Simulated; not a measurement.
# Cu4Te4, r2SCAN: a self-consistent calculation at fixed positions

Program: an electronic-structure code (development build), plane waves with its own PAW datasets. The cell is a known structure type with other elements put in, at an estimated volume. It was generated, and needn't be a real material.

## Input

Lengths are in Å, energies in eV and positions fractional. Keys for the starting density, mixing and convergence are left out.

```yaml
crystal:
  lattice:
    - [6.32342792, 0.0, 0.0]
    - [0.0, 5.87967866, 0.0]
    - [0.0, 0.0, 3.74161378]
  atoms:
    - { symbol: Cu, position: [0.189, 0.002, 0.25] }
    - { symbol: Cu, position: [0.811, 0.998, 0.75] }
    - { symbol: Cu, position: [0.689, 0.498, 0.75] }
    - { symbol: Cu, position: [0.311, 0.502, 0.25] }
    - { symbol: Te, position: [0.572, 0.231, 0.25] }
    - { symbol: Te, position: [0.428, 0.769, 0.75] }
    - { symbol: Te, position: [0.072, 0.269, 0.75] }
    - { symbol: Te, position: [0.928, 0.731, 0.25] }
kpoints:
  mp_grid: { grid: [3, 3, 5], shift: [0.0, 0.5, 0.0] }
magnetization:
  spin_polarized: false
scf:
  occupations: { method: fermi_dirac, width: 0.0221 }
  lower_state_search: "off"
hamiltonian:
  pseudopotentials: { kind: paw }
  xc: r2scan
basis:
  ecutwfc: 500
```

## Result

- Free energy: -54500.7704 eV per cell, -6812.5963 eV per atom (its zero depends on the PAW datasets)
- Energy extrapolated to zero smearing: -54500.7703 eV per cell
- Valence electrons: 140
- k-points at the start of the run: 12
- Spin: not polarised

Electrons near each atom are the smooth valence density's integral over a sphere (radii in Å: Cu 1.40, Te 1.40). The spheres may overlap, only waves up to 11 Å⁻¹ are summed, and the values aren't ionic charges.

| Atom | Electrons |
|---|---|
| Cu 1 | 18.96 |
| Cu 2 | 18.96 |
| Cu 3 | 18.96 |
| Cu 4 | 18.96 |
| Te 5 | 14.36 |
| Te 6 | 14.36 |
| Te 7 | 14.36 |
| Te 8 | 14.36 |

Long-wave Fourier components of the smooth valence density, as the integral over the cell of the density times exp(-iG·r), in electrons:

| h k l | d, Å | Re | Im |
|---|---|---|---|
| 1 1 0 | 4.306 | 19.6 | 0.00 |
| 1 -1 0 | 4.306 | 19.6 | 0.00 |
| 1 0 1 | 3.220 | -38.3 | 0.00 |
| 1 0 -1 | 3.220 | 38.3 | 0.00 |
| 2 0 0 | 3.162 | -18.6 | 0.00 |
| 0 2 0 | 2.940 | 22.0 | 0.00 |
| 1 1 1 | 2.824 | 31.5 | 0.00 |
| 1 1 -1 | 2.824 | -31.5 | 0.00 |
| 1 -1 1 | 2.824 | -31.5 | 0.00 |
| 1 -1 -1 | 2.824 | 31.5 | 0.00 |
| 2 1 0 | 2.785 | -27.9 | 0.00 |
| 2 -1 0 | 2.785 | 27.9 | 0.00 |
| 1 2 0 | 2.666 | 2.23 | 0.00 |
| 1 -2 0 | 2.666 | -2.23 | 0.00 |

This state isn't known to be the ground state.
